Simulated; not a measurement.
# WBa2CoO6, a composed functional +U: a self-consistent calculation at fixed positions

Program: an electronic-structure code (development build), plane waves with its own PAW datasets. The cell is a known structure type with other elements put in, then strained and with its atoms displaced. It was generated, and needn't be a real material.

## Input

Lengths are in Å, energies in eV and positions fractional. Keys for the starting density, mixing and convergence are left out.

```yaml
crystal:
  lattice:
    - [0.027618, 4.004374, 4.114683]
    - [3.939146, 0.04597, 4.096331]
    - [3.942263, 3.989141, 0.042852]
  atoms:
    - { symbol: W, position: [0.002461, 0.998735, 0.996605] }
    - { symbol: Ba, position: [0.251004, 0.25445, 0.249196] }
    - { symbol: Ba, position: [0.753878, 0.752269, 0.749786] }
    - { symbol: Co, position: [0.498441, 0.498066, 0.506274] }
    - { symbol: O, position: [0.771503, 0.220184, 0.223103] }
    - { symbol: O, position: [0.237658, 0.772496, 0.213856] }
    - { symbol: O, position: [0.227124, 0.775093, 0.780595] }
    - { symbol: O, position: [0.778613, 0.229355, 0.766466] }
    - { symbol: O, position: [0.228408, 0.220828, 0.772576] }
    - { symbol: O, position: [0.77273, 0.779412, 0.223747] }
kpoints:
  mp_grid: { grid: [4, 4, 4], shift: [0.0, 0.0, 0.0] }
magnetization:
  spin_polarized: false
scf:
  occupations: { method: gaussian, width: 0.1139 }
  lower_state_search: "off"
hamiltonian:
  pseudopotentials: { kind: paw }
  xc: { exchange: rpbe, correlation: lyp }
  hubbard:
    projectors: all-electron-ortho-atomic
    sites:
      - { species: Co, l: d, u_eff: 1.31 }
      - { species: O, l: p, u_eff: 3.18 }
basis:
  ecutwfc: 420
```

## Result

- Free energy: -30840.6432 eV per cell, -3084.0643 eV per atom (its zero depends on the PAW datasets)
- Energy extrapolated to zero smearing: -30840.6213 eV per cell
- Valence electrons: 87
- k-points at the start of the run: 36
- Spin: not polarised

Electrons near each atom are the smooth valence density's integral over a sphere (radii in Å: W 1.40, Ba 1.40, Co 1.39, O 0.95). The spheres may overlap, only waves up to 11 Å⁻¹ are summed, and the values aren't ionic charges.

| Atom | Electrons |
|---|---|
| W 1 | 15.17 |
| Ba 2 | 7.42 |
| Ba 3 | 7.42 |
| Co 4 | 16.19 |
| O 5 | 5.94 |
| O 6 | 5.91 |
| O 7 | 5.98 |
| O 8 | 5.91 |
| O 9 | 5.89 |
| O 10 | 5.88 |

Eigenvalues of the Hubbard occupation matrices (for one spin):

- Co 4 3d: 0.35 0.45 0.99 0.99 0.99
- O 5 2p: 0.83 0.87 0.88
- O 6 2p: 0.82 0.88 0.90
- O 7 2p: 0.82 0.87 0.88
- O 8 2p: 0.82 0.88 0.90
- O 9 2p: 0.82 0.89 0.90
- O 10 2p: 0.82 0.88 0.90

Long-wave Fourier components of the smooth valence density, as its integral over the cell times exp(-iG·r), in electrons:

| h k l | d, Å | Re | Im |
|---|---|---|---|
| 1 1 1 | 4.656 | 1.27 | 0.42 |
| 1 0 0 | 4.612 | -0.06 | -0.36 |
| 0 0 1 | 4.591 | 0.84 | 0.88 |
| 0 1 0 | 4.585 | 0.65 | -0.09 |
| 1 1 0 | 4.084 | 23.7 | 0.28 |
| 1 0 1 | 3.973 | 23.5 | -0.33 |
| 0 1 1 | 3.927 | 23.7 | 0.73 |
| 2 1 1 | 2.870 | 17.1 | 0.06 |
| 1 2 1 | 2.839 | 17.4 | -0.50 |
| 0 1 -1 | 2.826 | 17.0 | 1.30 |
| 1 0 -1 | 2.822 | 16.8 | -0.76 |
| 1 1 2 | 2.804 | 17.1 | -1.00 |
| 1 -1 0 | 2.782 | 16.5 | 0.30 |
| 2 2 1 | 2.464 | -6.22 | -0.03 |

This state isn't known to be the ground state.
